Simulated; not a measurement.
# Au2Br6Cs2, PBE: a self-consistent calculation at fixed positions

Program: an electronic-structure code (development build), plane waves with its own PAW datasets. The cell matches entry 2206091 of the Crystallography Open Database, at 0.972 times its volume per atom.

## Input

Lengths are in Å, energies in eV and positions fractional. Keys for the starting density, mixing and convergence are left out.

```yaml
crystal:
  lattice:
    - [0.0, 7.68723, 0.0]
    - [7.68723, 0.0, 0.0]
    - [3.843615, 3.843615, -5.601507]
  atoms:
    - { symbol: Au, position: [0.0, 0.0, 0.0] }
    - { symbol: Au, position: [0.5, 0.5, 0.0] }
    - { symbol: Br, position: [0.222, 0.222, 0.0] }
    - { symbol: Br, position: [0.222, 0.778, 0.0] }
    - { symbol: Br, position: [0.778, 0.778, 0.0] }
    - { symbol: Br, position: [0.778, 0.222, 0.0] }
    - { symbol: Br, position: [0.7122, 0.7122, 0.5756] }
    - { symbol: Br, position: [0.2878, 0.2878, 0.4244] }
    - { symbol: Cs, position: [0.75, 0.25, 0.5] }
    - { symbol: Cs, position: [0.25, 0.75, 0.5] }
kpoints:
  mp_grid: { grid: [3, 3, 3], shift: [0.0, 0.0, 0.0] }
magnetization:
  spin_polarized: false
scf:
  occupations: { method: fermi_dirac }
  lower_state_search: "off"
hamiltonian:
  pseudopotentials: { kind: paw }
  xc: pbe
basis:
  ecutwfc: 420
```

## Result

- Free energy: -54347.9959 eV per cell, -5434.7996 eV per atom (its zero depends on the PAW datasets)
- Energy extrapolated to zero smearing: -54347.9950 eV per cell
- Valence electrons: 98
- k-points at the start of the run: 6
- Spin: not polarised

Electrons near each atom are the smooth valence density's integral over a sphere (radii in Å: Au 1.40, Br 1.40, Cs 1.40). The spheres may overlap, only waves up to 11 Å⁻¹ are summed, and the values aren't ionic charges.

| Atom | Electrons |
|---|---|
| Au 1 | 18.04 |
| Au 2 | 17.90 |
| Br 3 | 6.14 |
| Br 4 | 6.14 |
| Br 5 | 6.14 |
| Br 6 | 6.14 |
| Br 7 | 6.17 |
| Br 8 | 6.17 |
| Cs 9 | 6.68 |
| Cs 10 | 6.68 |

Long-wave Fourier components of the smooth valence density, as its integral over the cell times exp(-iG·r), in electrons:

| h k l | d, Å | Re | Im |
|---|---|---|---|
| 0 1 0 | 6.338 | 1.24 | 0.00 |
| 0 1 1 | 6.338 | 1.24 | 0.00 |
| 1 0 0 | 6.338 | 1.24 | 0.00 |
| 1 0 1 | 6.338 | 1.24 | 0.00 |
| 0 0 1 | 5.601 | 32.1 | 0.00 |
| 1 1 1 | 5.436 | 31.3 | 0.00 |
| 1 -1 0 | 5.436 | 31.3 | 0.00 |
| 1 1 0 | 3.901 | 30.0 | 0.00 |
| 1 1 2 | 3.901 | 30.0 | 0.00 |
| 1 -1 1 | 3.901 | 30.0 | 0.00 |
| 1 -1 -1 | 3.901 | 30.0 | 0.00 |
| 0 2 1 | 3.844 | 29.4 | 0.00 |
| 2 0 1 | 3.844 | 29.4 | 0.00 |
| 0 1 2 | 3.359 | 6.85 | 0.00 |

This state isn't known to be the ground state.
